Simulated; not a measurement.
# SnCs2Cl6, PBE: a self-consistent calculation at fixed positions

Program: an electronic-structure code (development build), plane waves with its own PAW datasets. The cell is disordered. It was generated, and needn't be a real material.

## Input

Lengths are in Å, energies in eV and positions fractional. Keys for the starting density, mixing and convergence are left out.

```yaml
crystal:
  lattice:
    - [7.524222, -0.558929, 0.255066]
    - [0.592359, 5.963552, -0.02774]
    - [0.106, 2.01008, 6.888889]
  atoms:
    - { symbol: Sn, position: [0.543533, 0.801744, 0.554001] }
    - { symbol: Cs, position: [0.229827, 0.331337, 0.462842] }
    - { symbol: Cs, position: [0.925802, 0.637394, 0.910339] }
    - { symbol: Cl, position: [0.430568, 0.01741, 0.138709] }
    - { symbol: Cl, position: [0.532399, 0.35286, 0.834234] }
    - { symbol: Cl, position: [0.978099, 0.861307, 0.394614] }
    - { symbol: Cl, position: [0.721113, 0.162001, 0.259465] }
    - { symbol: Cl, position: [0.390729, 0.668061, 0.988567] }
    - { symbol: Cl, position: [0.743908, 0.401657, 0.514598] }
kpoints:
  mp_grid: { grid: [3, 3, 3], shift: [0.0, 0.5, 0.5] }
magnetization:
  spin_polarized: false
scf:
  occupations: { method: fermi_dirac }
  lower_state_search: "off"
hamiltonian:
  pseudopotentials: { kind: paw }
  xc: pbe
basis:
  ecutwfc: 420
```

## Result

- Free energy: -23848.6336 eV per cell, -2649.8482 eV per atom (its zero depends on the PAW datasets)
- Energy extrapolated to zero smearing: -23848.5733 eV per cell
- Valence electrons: 74
- k-points at the start of the run: 14
- Spin: not polarised

Electrons near each atom are the smooth valence density's integral over a sphere (radii in Å: Sn 1.40, Cs 1.40, Cl 1.28). The spheres may overlap, only waves up to 11 Å⁻¹ are summed, and the values aren't ionic charges.

| Atom | Electrons |
|---|---|
| Sn 1 | 11.86 |
| Cs 2 | 6.68 |
| Cs 3 | 6.67 |
| Cl 4 | 6.08 |
| Cl 5 | 6.14 |
| Cl 6 | 6.16 |
| Cl 7 | 6.13 |
| Cl 8 | 6.10 |
| Cl 9 | 6.14 |

Long-wave Fourier components of the smooth valence density, as the integral over the cell of the density times exp(-iG·r), in electrons:

| h k l | d, Å | Re | Im |
|---|---|---|---|
| 1 0 0 | 7.545 | -16.5 | 7.46 |
| 0 0 1 | 6.897 | -10.6 | -2.39 |
| 0 1 0 | 5.760 | -2.08 | 6.21 |
| 0 1 1 | 5.177 | -8.97 | -12.0 |
| 1 0 1 | 5.143 | -1.70 | -10.5 |
| 1 0 -1 | 5.040 | 0.01 | -1.33 |
| 1 1 0 | 4.619 | -1.88 | -0.86 |
| 1 -1 0 | 4.539 | -4.48 | -0.07 |
| 1 1 1 | 4.333 | 8.83 | 5.77 |
| 1 -1 -1 | 4.207 | -8.32 | -13.9 |
| 0 1 -1 | 3.922 | 2.00 | 11.1 |
| 2 0 0 | 3.773 | 10.1 | 2.86 |
| 1 1 -1 | 3.481 | -0.24 | 7.15 |
| 1 -1 1 | 3.479 | -4.50 | -2.71 |

This state isn't known to be the ground state.
